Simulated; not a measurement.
# As8Sc2, PBE: a self-consistent calculation at fixed positions

Program: an electronic-structure code (development build), plane waves with its own PAW datasets. The cell is a known structure type with other elements put in, then strained and with its atoms displaced. It was generated, and needn't be a real material.

## Input

Lengths are in Å, energies in eV and positions fractional. Keys for the starting density, mixing and convergence are left out.

```yaml
crystal:
  lattice:
    - [-3.901288, 3.954165, 3.504516]
    - [3.973175, -3.89322, 3.51665]
    - [3.796755, 3.788688, -3.43693]
  atoms:
    - { symbol: As, position: [0.348851, 0.801011, 0.547155] }
    - { symbol: As, position: [0.78471, 0.741753, 0.443623] }
    - { symbol: As, position: [0.734306, 0.798598, 0.934308] }
    - { symbol: As, position: [0.805392, 0.363866, 0.053032] }
    - { symbol: As, position: [0.643738, 0.206086, 0.450984] }
    - { symbol: As, position: [0.188111, 0.635738, 0.946452] }
    - { symbol: As, position: [0.265172, 0.20747, 0.053147] }
    - { symbol: As, position: [0.197163, 0.241865, 0.560727] }
    - { symbol: Sc, position: [0.11315, 0.865271, 0.245807] }
    - { symbol: Sc, position: [0.88318, 0.139409, 0.752477] }
kpoints:
  mp_grid: { grid: [4, 4, 4], shift: [0.5, 0.5, 0.0] }
magnetization:
  spin_polarized: false
scf:
  occupations: { method: fermi_dirac }
  lower_state_search: "off"
hamiltonian:
  pseudopotentials: { kind: paw }
  xc: pbe
basis:
  ecutwfc: 420
```

## Result

- Free energy: -43116.3045 eV per cell, -4311.6304 eV per atom (its zero depends on the PAW datasets)
- Energy extrapolated to zero smearing: -43116.1635 eV per cell
- Valence electrons: 142
- k-points at the start of the run: 32
- Spin: not polarised

Electrons near each atom are the smooth valence density's integral over a sphere (radii in Å: As 1.40, Sc 1.40). The spheres may overlap, only waves up to 11 Å⁻¹ are summed, and the values aren't ionic charges.

| Atom | Electrons |
|---|---|
| As 1 | 13.87 |
| As 2 | 13.85 |
| As 3 | 13.83 |
| As 4 | 13.92 |
| As 5 | 13.86 |
| As 6 | 13.93 |
| As 7 | 13.84 |
| As 8 | 13.89 |
| Sc 9 | 10.34 |
| Sc 10 | 10.37 |

Long-wave Fourier components of the smooth valence density, as its integral over the cell times exp(-iG·r), in electrons:

| h k l | d, Å | Re | Im |
|---|---|---|---|
| 1 -1 0 | 5.559 | 0.01 | -0.95 |
| 0 0 1 | 5.409 | 0.05 | 1.19 |
| 0 1 0 | 5.262 | 9.57 | -0.51 |
| 1 0 0 | 5.246 | 11.7 | 0.38 |
| 1 0 -1 | 5.154 | 13.2 | -1.11 |
| 0 1 -1 | 5.154 | -16.3 | -1.25 |
| 1 -1 -1 | 3.883 | 25.2 | 0.14 |
| 1 -1 1 | 3.870 | -26.4 | 1.19 |
| 1 1 -1 | 3.510 | -4.37 | 3.65 |
| 1 -2 0 | 3.152 | 15.9 | 0.76 |
| 2 -1 0 | 3.142 | 9.01 | 1.31 |
| 2 -1 -1 | 3.126 | -15.5 | -1.47 |
| 1 -2 1 | 3.125 | 13.8 | 0.85 |
| 0 1 1 | 3.117 | -13.5 | 0.30 |

This state isn't known to be the ground state.
